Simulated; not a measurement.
# Sn2Rb4I12, PBE: a self-consistent calculation at fixed positions

Program: an electronic-structure code (development build), plane waves with its own PAW datasets. The cell is strained, with displaced atoms. It was generated, and needn't be a real material.

## Input

Lengths are in Å, energies in eV and positions fractional. Keys for the starting density, mixing and convergence are left out.

```yaml
crystal:
  lattice:
    - [-6.19603, 11.769825, 5.771715]
    - [6.205479, -0.081882, 5.944928]
    - [6.087172, 5.812271, 0.036426]
  atoms:
    - { symbol: Sn, position: [0.016298, 0.005402, 0.959443] }
    - { symbol: Sn, position: [0.499127, 0.478966, 0.976183] }
    - { symbol: Rb, position: [0.130639, 0.378571, 0.254356] }
    - { symbol: Rb, position: [0.63072, 0.859277, 0.259619] }
    - { symbol: Rb, position: [0.378335, 0.133028, 0.750262] }
    - { symbol: Rb, position: [0.855547, 0.621224, 0.747028] }
    - { symbol: I, position: [0.376046, 0.594295, 0.276799] }
    - { symbol: I, position: [0.874682, 0.104201, 0.250193] }
    - { symbol: I, position: [0.137159, 0.894557, 0.233536] }
    - { symbol: I, position: [0.615531, 0.375649, 0.259916] }
    - { symbol: I, position: [0.114086, 0.872993, 0.7615] }
    - { symbol: I, position: [0.63346, 0.357659, 0.736528] }
    - { symbol: I, position: [0.358968, 0.621334, 0.759561] }
    - { symbol: I, position: [0.878036, 0.120419, 0.767191] }
    - { symbol: I, position: [0.125865, 0.341212, 0.769011] }
    - { symbol: I, position: [0.625554, 0.867772, 0.750575] }
    - { symbol: I, position: [0.361577, 0.112523, 0.256866] }
    - { symbol: I, position: [0.875997, 0.632658, 0.26434] }
kpoints:
  mp_grid: { grid: [2, 3, 3], shift: [0.5, 0.0, 0.0] }
magnetization:
  spin_polarized: false
scf:
  occupations: { method: fermi_dirac, width: 0.0245 }
  lower_state_search: "off"
hamiltonian:
  pseudopotentials: { kind: paw }
  xc: pbe
basis:
  ecutwfc: 420
```

## Result

- Free energy: -115287.1516 eV per cell, -6404.8418 eV per atom (its zero depends on the PAW datasets)
- Energy extrapolated to zero smearing: -115287.1434 eV per cell
- Valence electrons: 268
- k-points at the start of the run: 9
- Spin: not polarised

Electrons near each atom are the smooth valence density's integral over a sphere (radii in Å: Sn 1.40, Rb 1.40, I 1.40). The spheres may overlap, only waves up to 11 Å⁻¹ are summed, and the values aren't ionic charges.

| Atom | Electrons |
|---|---|
| Sn 1 | 12.17 |
| Sn 2 | 11.93 |
| Rb 3 | 7.42 |
| Rb 4 | 7.42 |
| Rb 5 | 7.42 |
| Rb 6 | 7.42 |
| I 7 | 15.06 |
| I 8 | 15.06 |
| I 9 | 15.07 |
| I 10 | 15.05 |
| I 11 | 15.14 |
| I 12 | 15.05 |
| I 13 | 15.06 |
| I 14 | 15.10 |
| I 15 | 15.14 |
| I 16 | 15.04 |
| I 17 | 15.05 |
| I 18 | 15.06 |

Long-wave Fourier components of the smooth valence density, as the integral over the cell of the density times exp(-iG·r), in electrons:

| h k l | d, Å | Re | Im |
|---|---|---|---|
| 1 0 0 | 13.719 | 1.25 | -3.01 |
| 0 1 1 | 7.343 | 8.27 | -0.24 |
| 0 1 0 | 7.187 | 4.24 | -5.03 |
| 1 0 1 | 7.076 | 3.64 | -1.25 |
| 1 -1 0 | 6.993 | 35.9 | -2.89 |
| 1 1 1 | 6.866 | 26.4 | 4.41 |
| 2 0 0 | 6.860 | 16.6 | -2.32 |
| 0 0 1 | 6.814 | 23.3 | 4.56 |
| 1 -1 -1 | 6.142 | 53.6 | 1.17 |
| 1 1 0 | 5.882 | 53.6 | 0.78 |
| 2 0 1 | 5.868 | 53.8 | -1.19 |
| 2 -1 0 | 5.576 | 4.34 | -1.52 |
| 1 0 -1 | 5.446 | 8.35 | -7.42 |
| 2 1 1 | 5.384 | 8.30 | 8.15 |

This state isn't known to be the ground state.
